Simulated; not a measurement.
# P2O2Cl2Hf4, a composed functional: a self-consistent calculation at fixed positions

Program: an electronic-structure code (development build), plane waves with its own PAW datasets. The cell is a known structure type with other elements put in, at an estimated volume. It was generated, and needn't be a real material.

## Input

Lengths are in Å, energies in eV and positions fractional. Keys for the starting density, mixing and convergence are left out.

```yaml
crystal:
  lattice:
    - [-5.442026, 0.0, 0.0]
    - [0.0, -5.418185, 0.0]
    - [0.0, 2.709092, 5.932481]
  atoms:
    - { symbol: P, position: [0.5, 0.25, 0.5] }
    - { symbol: P, position: [0.5, 0.75, 0.5] }
    - { symbol: O, position: [0.0, 0.25, 0.5] }
    - { symbol: O, position: [0.0, 0.75, 0.5] }
    - { symbol: Cl, position: [0.7773, 0.25, 0.0] }
    - { symbol: Cl, position: [0.2227, 0.75, 0.0] }
    - { symbol: Hf, position: [0.77954, 0.89651, 0.29302] }
    - { symbol: Hf, position: [0.22046, 0.39651, 0.29302] }
    - { symbol: Hf, position: [0.77954, 0.60349, 0.70698] }
    - { symbol: Hf, position: [0.22046, 0.10349, 0.70698] }
kpoints:
  mp_grid: { grid: [2, 3, 2], shift: [0, 0, 0] }
magnetization:
  spin_polarized: false
scf:
  occupations: { method: fermi_dirac, width: 0.0306 }
hamiltonian:
  pseudopotentials: { kind: paw }
  xc:
    exchange: pbe
    correlation: pbe
    exx: [{ coeff: 0.182, omega: 0.484 }, { coeff: 0.044 }]
basis:
  ecutwfc: 420
```

## Result

The hybrid ran on the mesh above. Its free energy and density were then corrected to a 4×4×3 mesh, by adding the change that a PBE run showed between the two meshes.

- Free energy: -67696.1734 eV per cell, -6769.6173 eV per atom (its zero depends on the PAW datasets)
- Valence electrons: 140
- k-points at the start of the run: 8
- Spin: not polarised

Electrons near each atom are the smooth valence density's integral over a sphere (radii in Å: P 1.39, O 0.95, Cl 1.28, Hf 1.40). The spheres may overlap, only waves up to 11 Å⁻¹ are summed, and the values aren't ionic charges.

| Atom | Electrons |
|---|---|
| P 1 | 5.44 |
| P 2 | 5.44 |
| O 3 | 5.80 |
| O 4 | 5.80 |
| Cl 5 | 6.19 |
| Cl 6 | 6.19 |
| Hf 7 | 24.18 |
| Hf 8 | 24.18 |
| Hf 9 | 24.18 |
| Hf 10 | 24.18 |

Long-wave Fourier components of the smooth valence density, as its integral over the cell times exp(-iG·r), in electrons:

| h k l | d, Å | Re | Im |
|---|---|---|---|
| 0 0 1 | 5.933 | -31.9 | 0.00 |
| 1 0 0 | 5.442 | 21.8 | 0.00 |
| 1 0 1 | 4.010 | -6.51 | 0.00 |
| 1 0 -1 | 4.010 | -6.51 | 0.00 |
| 1 1 0 | 3.653 | -37.8 | 0.00 |
| 1 1 -1 | 3.653 | -37.8 | 0.00 |
| 1 -1 0 | 3.653 | 37.8 | 0.00 |
| 1 -1 1 | 3.653 | 37.8 | 0.00 |
| 0 0 2 | 2.966 | -38.6 | 0.00 |
| 1 1 1 | 2.755 | 65.8 | 0.00 |
| 1 -1 -1 | 2.755 | -65.8 | 0.00 |
| 1 1 -2 | 2.755 | 65.7 | 0.00 |
| 1 -1 2 | 2.755 | -65.7 | 0.00 |
| 2 0 0 | 2.721 | -55.1 | 0.00 |

This state isn't known to be the ground state.
